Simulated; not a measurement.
# TlSbS2, r2SCAN with spin-orbit coupling: a self-consistent calculation at fixed positions

Program: an electronic-structure code (development build), plane waves with its own PAW datasets. The cell is a known structure type with other elements put in, at an estimated volume. It was generated, and needn't be a real material.

## Input

Lengths are in Å, energies in eV and positions fractional. Keys for the starting density, mixing and convergence are left out.

```yaml
crystal:
  lattice:
    - [2.041911, 3.536689, 0.0]
    - [-2.041911, 3.536689, 0.0]
    - [0.0, -2.357793, 7.254648]
  atoms:
    - { symbol: Tl, position: [0.5, 0.5, 0.5] }
    - { symbol: Sb, position: [0.0, 0.0, 0.0] }
    - { symbol: S, position: [0.2624, 0.2624, 0.7872] }
    - { symbol: S, position: [0.7376, 0.7376, 0.2128] }
kpoints:
  mp_grid: { grid: [5, 5, 3], shift: [0.0, 0.0, 0.0] }
magnetization:
  noncollinear: true
  spin_orbit: true
scf:
  occupations: { method: fermi_dirac, width: 0.0995 }
hamiltonian:
  pseudopotentials: { kind: paw_fr }
  xc: r2scan
basis:
  ecutwfc: 500
```

## Result

- Free energy: -19726.3222 eV per cell, -4931.5806 eV per atom (its zero depends on the PAW datasets)
- Energy extrapolated to zero smearing: -19726.3200 eV per cell
- Valence electrons: 40
- k-points at the start of the run: 24
- Spin: spinor wavefunctions, with every site's spin moment under 0.01 μB

Electrons near each atom are the smooth valence density's integral over a sphere (radii in Å: Tl 1.40, Sb 1.40, S 1.32). The spheres may overlap, only waves up to 11 Å⁻¹ are summed, and the values aren't ionic charges.

| Atom | Electrons |
|---|---|
| Tl 1 | 11.18 |
| Sb 2 | 12.79 |
| S 3 | 5.22 |
| S 4 | 5.22 |

Long-wave Fourier components of the smooth valence density, as the integral over the cell of the density times exp(-iG·r), in electrons:

| h k l | d, Å | Re | Im |
|---|---|---|---|
| 0 0 1 | 7.255 | 4.33 | 0.00 |
| 0 0 2 | 3.627 | 12.1 | 0.00 |
| 1 0 0 | 3.491 | 1.29 | 0.00 |
| 0 1 0 | 3.491 | 1.29 | 0.00 |
| 1 1 -1 | 3.491 | 1.29 | 0.00 |
| 1 0 -1 | 3.364 | 11.1 | 0.00 |
| 0 1 -1 | 3.364 | 11.1 | 0.00 |
| 1 1 0 | 3.364 | 11.1 | 0.00 |
| 0 1 1 | 2.965 | 20.5 | 0.00 |
| 1 0 1 | 2.965 | 20.5 | 0.00 |
| 1 1 -2 | 2.965 | 20.5 | 0.00 |
| 0 1 -2 | 2.745 | 0.21 | 0.00 |
| 1 0 -2 | 2.745 | 0.21 | 0.00 |
| 1 1 1 | 2.745 | 0.21 | 0.00 |

This state isn't known to be the ground state.
